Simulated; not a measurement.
# Ca8Sb4, r2SCAN: a self-consistent calculation at fixed positions

Program: an electronic-structure code (development build), plane waves with its own PAW datasets. The cell is a known structure type with other elements put in, at an estimated volume. It was generated, and needn't be a real material.

## Input

Lengths are in Å, energies in eV and positions fractional. Keys for the starting density, mixing and convergence are left out.

```yaml
crystal:
  lattice:
    - [7.326534, 0.0, 0.0]
    - [0.0, 5.409348, 0.0]
    - [0.0, 0.0, 10.060766]
  atoms:
    - { symbol: Ca, position: [0.03433, 0.25, 0.70169] }
    - { symbol: Ca, position: [0.46567, 0.75, 0.20169] }
    - { symbol: Ca, position: [0.53433, 0.25, 0.79831] }
    - { symbol: Ca, position: [0.96567, 0.75, 0.29831] }
    - { symbol: Sb, position: [0.22444, 0.25, 0.38657] }
    - { symbol: Sb, position: [0.27556, 0.75, 0.88657] }
    - { symbol: Sb, position: [0.72444, 0.25, 0.11343] }
    - { symbol: Sb, position: [0.77556, 0.75, 0.61343] }
    - { symbol: Ca, position: [0.1739, 0.25, 0.06482] }
    - { symbol: Ca, position: [0.3261, 0.75, 0.56482] }
    - { symbol: Ca, position: [0.6739, 0.25, 0.43518] }
    - { symbol: Ca, position: [0.8261, 0.75, 0.93518] }
kpoints:
  mp_grid: { grid: [3, 4, 2], shift: [0.5, 0.0, 0.0] }
magnetization:
  spin_polarized: false
scf:
  occupations: { method: fermi_dirac }
  lower_state_search: "off"
hamiltonian:
  pseudopotentials: { kind: paw }
  xc: r2scan
basis:
  ecutwfc: 500
```

## Result

- Free energy: -40580.4266 eV per cell, -3381.7022 eV per atom (its zero depends on the PAW datasets)
- Energy extrapolated to zero smearing: -40580.2636 eV per cell
- Valence electrons: 140
- k-points at the start of the run: 12
- Spin: not polarised

Electrons near each atom are the smooth valence density's integral over a sphere (radii in Å: Ca 1.40, Sb 1.40). The spheres may overlap, only waves up to 11 Å⁻¹ are summed, and the values aren't ionic charges.

| Atom | Electrons |
|---|---|
| Ca 1 | 8.35 |
| Ca 2 | 8.35 |
| Ca 3 | 8.35 |
| Ca 4 | 8.35 |
| Sb 5 | 13.14 |
| Sb 6 | 13.14 |
| Sb 7 | 13.14 |
| Sb 8 | 13.14 |
| Ca 9 | 8.37 |
| Ca 10 | 8.37 |
| Ca 11 | 8.37 |
| Ca 12 | 8.37 |

Long-wave Fourier components of the smooth valence density, as its integral over the cell times exp(-iG·r), in electrons:

| h k l | d, Å | Re | Im |
|---|---|---|---|
| 1 0 1 | 5.923 | -1.87 | 0.00 |
| 1 0 -1 | 5.923 | -1.87 | 0.00 |
| 0 0 2 | 5.030 | 2.92 | 0.00 |
| 0 1 1 | 4.764 | -14.6 | 0.00 |
| 0 1 -1 | 4.764 | 14.6 | 0.00 |
| 1 0 2 | 4.147 | 22.4 | 0.00 |
| 1 0 -2 | 4.147 | -22.4 | 0.00 |
| 1 1 1 | 3.994 | 12.4 | 0.00 |
| 1 1 -1 | 3.994 | 12.4 | 0.00 |
| 1 -1 1 | 3.994 | -12.4 | 0.00 |
| 1 -1 -1 | 3.994 | -12.4 | 0.00 |
| 2 0 0 | 3.663 | -30.9 | 0.00 |
| 2 0 1 | 3.442 | -6.64 | 0.00 |
| 2 0 -1 | 3.442 | 6.64 | 0.00 |

This state isn't known to be the ground state.
